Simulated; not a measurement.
# CrFe, PBE with spin-orbit coupling: a self-consistent calculation at fixed positions

Program: an electronic-structure code (development build), plane waves with its own PAW datasets. The cell is a known structure type with other elements put in, at an estimated volume. It was generated, and needn't be a real material.

## Input

Lengths are in Å, energies in eV and positions fractional. Keys for the starting density, mixing and convergence are left out.

```yaml
crystal:
  lattice:
    - [2.915209, 0.0, 0.0]
    - [0.0, 2.915209, 0.0]
    - [0.0, 0.0, 2.915209]
  atoms:
    - { symbol: Cr, position: [0.0, 0.0, 0.0], spin: 3, spin_axis: [0.0, 0.0, 1.0] }
    - { symbol: Fe, position: [0.5, 0.5, 0.5], spin: -4, spin_axis: [0.0, 0.0, 1.0] }
kpoints:
  mp_grid: { grid: [6, 6, 6], shift: [0.0, 0.0, 0.0] }
magnetization:
  noncollinear: true
  spin_orbit: true
scf:
  occupations: { method: methfessel_paxton, width: 0.1685 }
hamiltonian:
  pseudopotentials: { kind: paw_fr }
  xc: pbe
basis:
  ecutwfc: 420
```

## Result

- Free energy: -7858.0957 eV per cell, -3929.0478 eV per atom (its zero depends on the PAW datasets)
- Energy extrapolated to zero smearing: -7858.0978 eV per cell
- Valence electrons: 30
- k-points at the start of the run: 40
- Spin: spinor wavefunctions
- Total spin moment of the cell: about (0.0, 0.0, -2.0) μB

Electrons near each atom are the smooth valence density's integral over a sphere (radii in Å: Cr 1.40, Fe 1.40). The spheres may overlap, only waves up to 11 Å⁻¹ are summed, and the values aren't ionic charges. The spin moments are the program's own, under a smooth weight round each atom that overlaps its neighbours', so an atom can show some of a neighbour's spin and they needn't add up to the total.

| Atom | Electrons | Spin moment (x, y, z), μB |
|---|---|---|
| Cr 1 | 13.66 | 0.00, 0.00, 0.13 |
| Fe 2 | 15.94 | 0.00, 0.00, -2.10 |

Long-wave Fourier components of the smooth valence density, as the integral over the cell of the density times exp(-iG·r), in electrons:

| h k l | d, Å | Re | Im |
|---|---|---|---|
| 0 0 1 | 2.915 | -2.04 | 0.00 |
| 0 1 0 | 2.915 | -2.04 | 0.00 |
| 1 0 0 | 2.915 | -2.04 | 0.00 |
| 0 1 1 | 2.061 | 15.3 | 0.00 |
| 0 1 -1 | 2.061 | 15.3 | 0.00 |
| 1 0 1 | 2.061 | 15.3 | 0.00 |
| 1 0 -1 | 2.061 | 15.3 | 0.00 |
| 1 1 0 | 2.061 | 15.3 | 0.00 |
| 1 -1 0 | 2.061 | 15.3 | 0.00 |
| 1 1 1 | 1.683 | -1.61 | 0.00 |
| 1 1 -1 | 1.683 | -1.61 | 0.00 |
| 1 -1 1 | 1.683 | -1.61 | 0.00 |
| 1 -1 -1 | 1.683 | -1.61 | 0.00 |
| 0 0 2 | 1.458 | 9.89 | 0.00 |

This state isn't known to be the ground state.
